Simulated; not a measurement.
# Ho2Ga4, a composed functional: a self-consistent calculation at fixed positions

Program: an electronic-structure code (development build), plane waves with its own PAW datasets. The cell is a known structure type with other elements put in, then strained and with its atoms displaced. It was generated, and needn't be a real material.

## Input

Lengths are in Å, energies in eV and positions fractional. Keys for the starting density, mixing and convergence are left out.

```yaml
crystal:
  lattice:
    - [-2.151738, 3.434148, 4.028855]
    - [4.138633, -0.021121, -0.067813]
    - [2.117144, 3.345294, -3.971097]
  atoms:
    - { symbol: Ho, position: [0.77466, 0.517794, 0.682394] }
    - { symbol: Ho, position: [0.204792, 0.450645, 0.324268] }
    - { symbol: Ga, position: [0.152051, 0.141332, 0.841297] }
    - { symbol: Ga, position: [0.582212, 0.144079, 0.238718] }
    - { symbol: Ga, position: [0.780755, 0.871699, 0.084457] }
    - { symbol: Ga, position: [0.382347, 0.818878, 0.681153] }
kpoints:
  mp_grid: { grid: [4, 5, 4], shift: [0.5, 0.0, 0.5] }
magnetization:
  spin_polarized: false
scf:
  occupations: { method: fermi_dirac, width: 0.1434 }
  lower_state_search: "off"
hamiltonian:
  pseudopotentials: { kind: paw }
  xc: { exchange: slater, correlation: pbe }
basis:
  ecutwfc: 420
```

## Result

- Free energy: -36735.1717 eV per cell, -6122.5286 eV per atom (its zero depends on the PAW datasets)
- Energy extrapolated to zero smearing: -36734.1305 eV per cell
- Valence electrons: 94
- k-points at the start of the run: 40
- Spin: not polarised

Electrons near each atom are the smooth valence density's integral over a sphere (radii in Å: Ho 1.40, Ga 1.40). The spheres may overlap, only waves up to 11 Å⁻¹ are summed, and the values aren't ionic charges.

| Atom | Electrons |
|---|---|
| Ho 1 | 19.10 |
| Ho 2 | 19.12 |
| Ga 3 | 12.26 |
| Ga 4 | 12.22 |
| Ga 5 | 12.29 |
| Ga 6 | 12.26 |

Long-wave Fourier components of the smooth valence density, as its integral over the cell times exp(-iG·r), in electrons:

| h k l | d, Å | Re | Im |
|---|---|---|---|
| 1 0 0 | 5.195 | -1.77 | 0.33 |
| 0 0 1 | 5.110 | -3.33 | 3.10 |
| 1 0 -1 | 3.964 | 8.81 | 3.59 |
| 1 -1 -1 | 3.718 | -7.62 | -2.26 |
| 0 1 0 | 3.619 | -6.00 | -2.29 |
| 1 -1 0 | 3.547 | -0.34 | 4.82 |
| 0 1 1 | 3.516 | 9.12 | -2.33 |
| 1 0 1 | 3.389 | 0.63 | 11.5 |
| 2 -1 -1 | 2.693 | -25.2 | -3.36 |
| 1 -1 -2 | 2.656 | 25.6 | -4.82 |
| 1 1 0 | 2.606 | -15.8 | -2.58 |
| 2 0 0 | 2.598 | -27.3 | -6.40 |
| 0 1 -1 | 2.596 | 26.3 | 0.27 |
| 0 0 2 | 2.555 | -28.0 | -6.54 |

This state isn't known to be the ground state.
